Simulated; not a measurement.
# HBiW, r2SCAN: a self-consistent calculation at fixed positions

Program: an electronic-structure code (development build), plane waves with its own PAW datasets. The system is an isolated atom, molecule or cluster in a periodic box.

## Input

Lengths are in Å, energies in eV and positions fractional. Keys for the starting density, mixing and convergence are left out.

```yaml
crystal:
  lattice:
    - [13.943168, 0.0, 0.0]
    - [0.0, 13.943168, 0.0]
    - [0.0, 0.0, 13.943168]
  atoms:
    - { symbol: H, position: [0.5, 0.5, 0.5] }
    - { symbol: Bi, position: [0.5, 0.637934246, 0.595287391] }
    - { symbol: W, position: [0.637934246, 0.5, 0.66033936], spin: 1 }
kpoints:
  mp_grid: { grid: [1, 1, 1], shift: [0.0, 0.0, 0.0] }
magnetization:
  spin_polarized: true
scf:
  occupations: { method: fermi_dirac }
hamiltonian:
  pseudopotentials: { kind: paw }
  xc: r2scan
basis:
  ecutwfc: 500
```

## Result

- Free energy: -22815.2160 eV per cell, -7605.0720 eV per atom (its zero depends on the PAW datasets)
- Energy extrapolated to zero smearing: -22815.2156 eV per cell
- Valence electrons: 30
- k-points at the start of the run: 1
- Spin: collinear
- Total spin moment of the cell: about 4.0 μB

Electrons near each atom are the smooth valence density's integral over a sphere (radii in Å: H 0.66, Bi 1.40, W 1.40). The spheres may overlap, only waves up to 11 Å⁻¹ are summed, and the values aren't ionic charges. The spin moments are the program's own, from other spheres that don't overlap.

| Atom | Electrons | Spin moment, μB |
|---|---|---|
| H 1 | 0.50 | 0.16 |
| Bi 2 | 12.72 | -0.18 |
| W 3 | 12.04 | 3.35 |

Long-wave Fourier components of the smooth valence density, as its integral over the cell times exp(-iG·r), in electrons:

| h k l | d, Å | Re | Im |
|---|---|---|---|
| 0 0 1 | 13.943 | -20.2 | 19.5 |
| 0 1 0 | 13.943 | -23.9 | 11.1 |
| 1 0 0 | 13.943 | -24.3 | 10.2 |
| 0 1 1 | 9.859 | 9.43 | -24.9 |
| 0 1 -1 | 9.859 | 21.5 | 7.27 |
| 1 0 1 | 9.859 | 8.76 | -20.2 |
| 1 0 -1 | 9.859 | 25.4 | 9.70 |
| 1 1 0 | 9.859 | 18.5 | -20.5 |
| 1 -1 0 | 9.859 | 18.7 | 0.76 |
| 1 1 1 | 8.050 | 1.29 | 25.3 |
| 1 1 -1 | 8.050 | -26.4 | 1.82 |
| 1 -1 1 | 8.050 | -10.4 | 8.52 |
| 1 -1 -1 | 8.050 | -14.9 | -15.3 |
| 0 0 2 | 6.972 | 0.57 | -23.1 |

This state isn't known to be the ground state.
